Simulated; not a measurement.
# InCo2Sn, a composed functional: a self-consistent calculation at fixed positions

Program: an electronic-structure code (development build), plane waves with its own PAW datasets. The cell is a known structure type with other elements put in, then strained and with its atoms displaced. It was generated, and needn't be a real material.

## Input

Lengths are in Å, energies in eV and positions fractional. Keys for the starting density, mixing and convergence are left out.

```yaml
crystal:
  lattice:
    - [-0.023236, 3.110206, 3.122172]
    - [3.251102, 0.022606, 3.076331]
    - [3.290746, 3.104009, -0.017039]
  atoms:
    - { symbol: In, position: [0.996463, 0.993167, 0.005817] }
    - { symbol: Co, position: [0.316188, 0.249919, 0.217599] }
    - { symbol: Co, position: [0.726462, 0.704506, 0.76807] }
    - { symbol: Sn, position: [0.500145, 0.524796, 0.519564] }
kpoints:
  mp_grid: { grid: [5, 5, 5], shift: [0.5, 0.0, 0.5] }
magnetization:
  spin_polarized: false
scf:
  occupations: { method: fermi_dirac }
  lower_state_search: "off"
hamiltonian:
  pseudopotentials: { kind: paw }
  xc:
    exchange: { pbe: { weight: 1.0, kappa: 0.871, mu: 0.2317 } }
    correlation: pbesol
basis:
  ecutwfc: 420
```

## Result

- Free energy: -21935.3315 eV per cell, -5483.8329 eV per atom (its zero depends on the PAW datasets)
- Energy extrapolated to zero smearing: -21935.2667 eV per cell
- Valence electrons: 61
- k-points at the start of the run: 63
- Spin: not polarised

Electrons near each atom are the smooth valence density's integral over a sphere (radii in Å: In 1.40, Co 1.39, Sn 1.40). The spheres may overlap, only waves up to 11 Å⁻¹ are summed, and the values aren't ionic charges.

| Atom | Electrons |
|---|---|
| In 1 | 11.68 |
| Co 2 | 16.71 |
| Co 3 | 16.73 |
| Sn 4 | 12.44 |

Long-wave Fourier components of the smooth valence density, as its integral over the cell times exp(-iG·r), in electrons:

| h k l | d, Å | Re | Im |
|---|---|---|---|
| 1 0 0 | 3.676 | -8.37 | 1.25 |
| 0 0 1 | 3.665 | 3.80 | 1.04 |
| 1 1 1 | 3.642 | 7.02 | 3.26 |
| 0 1 0 | 3.606 | -4.46 | 1.26 |
| 0 1 1 | 3.282 | -9.40 | -7.38 |
| 1 1 0 | 3.107 | -7.40 | -1.04 |
| 1 0 1 | 3.096 | -9.35 | 1.12 |
| 1 0 -1 | 2.279 | 30.7 | -2.36 |
| 1 1 2 | 2.258 | 32.1 | -0.30 |
| 1 -1 0 | 2.246 | 31.5 | -4.90 |
| 1 2 1 | 2.235 | 29.7 | 1.67 |
| 2 1 1 | 2.203 | 28.7 | -2.76 |
| 0 1 -1 | 2.183 | 30.7 | 2.16 |
| 0 1 2 | 1.970 | -3.25 | 1.10 |

This state isn't known to be the ground state.
